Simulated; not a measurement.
# Re, PBE: a self-consistent calculation at fixed positions

Program: an electronic-structure code (development build), plane waves with its own PAW datasets. The system is an isolated atom, molecule or cluster in a periodic box.

## Input

Lengths are in Å, energies in eV and positions fractional. Keys for the starting density, mixing and convergence are left out.

```yaml
crystal:
  lattice:
    - [8.021915, 0.0, 0.0]
    - [0.0, 8.021915, 0.0]
    - [0.0, 0.0, 8.021915]
  atoms:
    - { symbol: Re, position: [0.5, 0.5, 0.5], spin: 5.0 }
kpoints:
  mp_grid: { grid: [1, 1, 1], shift: [0.0, 0.0, 0.0] }
magnetization:
  spin_polarized: true
scf:
  occupations: { method: fermi_dirac, width: 0.0538 }
hamiltonian:
  pseudopotentials: { kind: paw }
  xc: pbe
basis:
  ecutwfc: 420
```

## Result

- Free energy: -10860.2911 eV per cell, -10860.2911 eV per atom (its zero depends on the PAW datasets)
- Energy extrapolated to zero smearing: -10860.2911 eV per cell
- Valence electrons: 15
- k-points at the start of the run: 1
- Spin: collinear
- Total spin moment of the cell: about 5.0 μB

Electrons near each atom are the smooth valence density's integral over a sphere (radii in Å: Re 1.40). The spheres may overlap, only waves up to 11 Å⁻¹ are summed, and the values aren't ionic charges. The spin moments are the program's own, from other spheres that don't overlap.

| Atom | Electrons | Spin moment, μB |
|---|---|---|
| Re 1 | 12.91 | 5.01 |

Long-wave Fourier components of the smooth valence density, as its integral over the cell times exp(-iG·r), in electrons:

| h k l | d, Å | Re | Im |
|---|---|---|---|
| 0 0 1 | 8.022 | -13.5 | 0.00 |
| 0 1 0 | 8.022 | -13.5 | 0.00 |
| 1 0 0 | 8.022 | -13.5 | 0.00 |
| 0 1 1 | 5.672 | 12.3 | 0.00 |
| 0 1 -1 | 5.672 | 12.3 | 0.00 |
| 1 0 1 | 5.672 | 12.3 | 0.00 |
| 1 0 -1 | 5.672 | 12.3 | 0.00 |
| 1 1 0 | 5.672 | 12.3 | 0.00 |
| 1 -1 0 | 5.672 | 12.3 | 0.00 |
| 1 1 1 | 4.631 | -11.3 | 0.00 |
| 1 1 -1 | 4.631 | -11.3 | 0.00 |
| 1 -1 1 | 4.631 | -11.3 | 0.00 |
| 1 -1 -1 | 4.631 | -11.3 | 0.00 |
| 0 0 2 | 4.011 | 10.4 | 0.00 |

This state isn't known to be the ground state.
